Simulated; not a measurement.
# Sb4Nd3Pt7, PBE: a self-consistent calculation at fixed positions

Program: an electronic-structure code (development build), plane waves with its own PAW datasets. The cell is disordered. It was generated, and needn't be a real material.

## Input

Lengths are in Å, energies in eV and positions fractional. Keys for the starting density, mixing and convergence are left out.

```yaml
crystal:
  lattice:
    - [6.43152, 1.047876, -0.737213]
    - [0.618895, 7.890208, -1.051225]
    - [-0.967638, 0.125715, 6.589755]
  atoms:
    - { symbol: Sb, position: [0.831107, 0.214875, 0.335744] }
    - { symbol: Sb, position: [0.623956, 0.395657, 0.626529] }
    - { symbol: Nd, position: [0.421264, 0.568652, 0.215872] }
    - { symbol: Nd, position: [0.894325, 0.472247, 0.056593] }
    - { symbol: Nd, position: [0.287773, 0.0056, 0.615574] }
    - { symbol: Pt, position: [0.033297, 0.749109, 0.380553] }
    - { symbol: Pt, position: [0.920083, 0.579874, 0.638965] }
    - { symbol: Pt, position: [0.258119, 0.35393, 0.84029] }
    - { symbol: Pt, position: [0.703332, 0.853112, 0.999805] }
    - { symbol: Pt, position: [0.22459, 0.359565, 0.443516] }
    - { symbol: Pt, position: [0.910009, 0.916384, 0.73105] }
    - { symbol: Pt, position: [0.628596, 0.87203, 0.375095] }
    - { symbol: Sb, position: [0.665999, 0.17593, 0.919661] }
    - { symbol: Sb, position: [0.398275, 0.143329, 0.156943] }
kpoints:
  mp_grid: { grid: [3, 3, 3], shift: [0.0, 0.0, 0.0] }
magnetization:
  spin_polarized: false
scf:
  occupations: { method: fermi_dirac }
  lower_state_search: "off"
hamiltonian:
  pseudopotentials: { kind: paw }
  xc: pbe
basis:
  ecutwfc: 420
```

## Result

- Free energy: -135590.2651 eV per cell, -9685.0189 eV per atom (its zero depends on the PAW datasets)
- Energy extrapolated to zero smearing: -135589.3346 eV per cell
- Valence electrons: 228
- k-points at the start of the run: 14
- Spin: not polarised

Electrons near each atom are the smooth valence density's integral over a sphere (radii in Å: Sb 1.40, Nd 1.40, Pt 1.40). The spheres may overlap, only waves up to 11 Å⁻¹ are summed, and the values aren't ionic charges.

| Atom | Electrons |
|---|---|
| Sb 1 | 13.25 |
| Sb 2 | 13.35 |
| Nd 3 | 11.58 |
| Nd 4 | 11.68 |
| Nd 5 | 11.54 |
| Pt 6 | 17.00 |
| Pt 7 | 16.97 |
| Pt 8 | 17.17 |
| Pt 9 | 16.99 |
| Pt 10 | 17.12 |
| Pt 11 | 17.00 |
| Pt 12 | 17.06 |
| Sb 13 | 13.50 |
| Sb 14 | 13.28 |

Long-wave Fourier components of the smooth valence density, as its integral over the cell times exp(-iG·r), in electrons:

| h k l | d, Å | Re | Im |
|---|---|---|---|
| 0 1 0 | 7.717 | -3.54 | -9.69 |
| 0 0 1 | 6.436 | -18.2 | -0.18 |
| 1 0 0 | 6.183 | 5.59 | 22.4 |
| 1 1 0 | 5.468 | -40.1 | 42.5 |
| 0 1 -1 | 5.107 | 0.58 | -9.65 |
| 1 0 -1 | 5.077 | -15.8 | -1.35 |
| 1 1 -1 | 4.796 | 0.16 | 3.77 |
| 0 1 1 | 4.793 | 14.6 | -13.6 |
| 1 -1 0 | 4.366 | 10.1 | -2.94 |
| 1 0 1 | 4.022 | -22.8 | 28.3 |
| 0 2 0 | 3.858 | -3.15 | 34.4 |
| 1 -1 -1 | 3.844 | -22.3 | -1.09 |
| 1 1 1 | 3.735 | -14.3 | 5.23 |
| 1 2 0 | 3.668 | -6.25 | -4.89 |

This state isn't known to be the ground state.
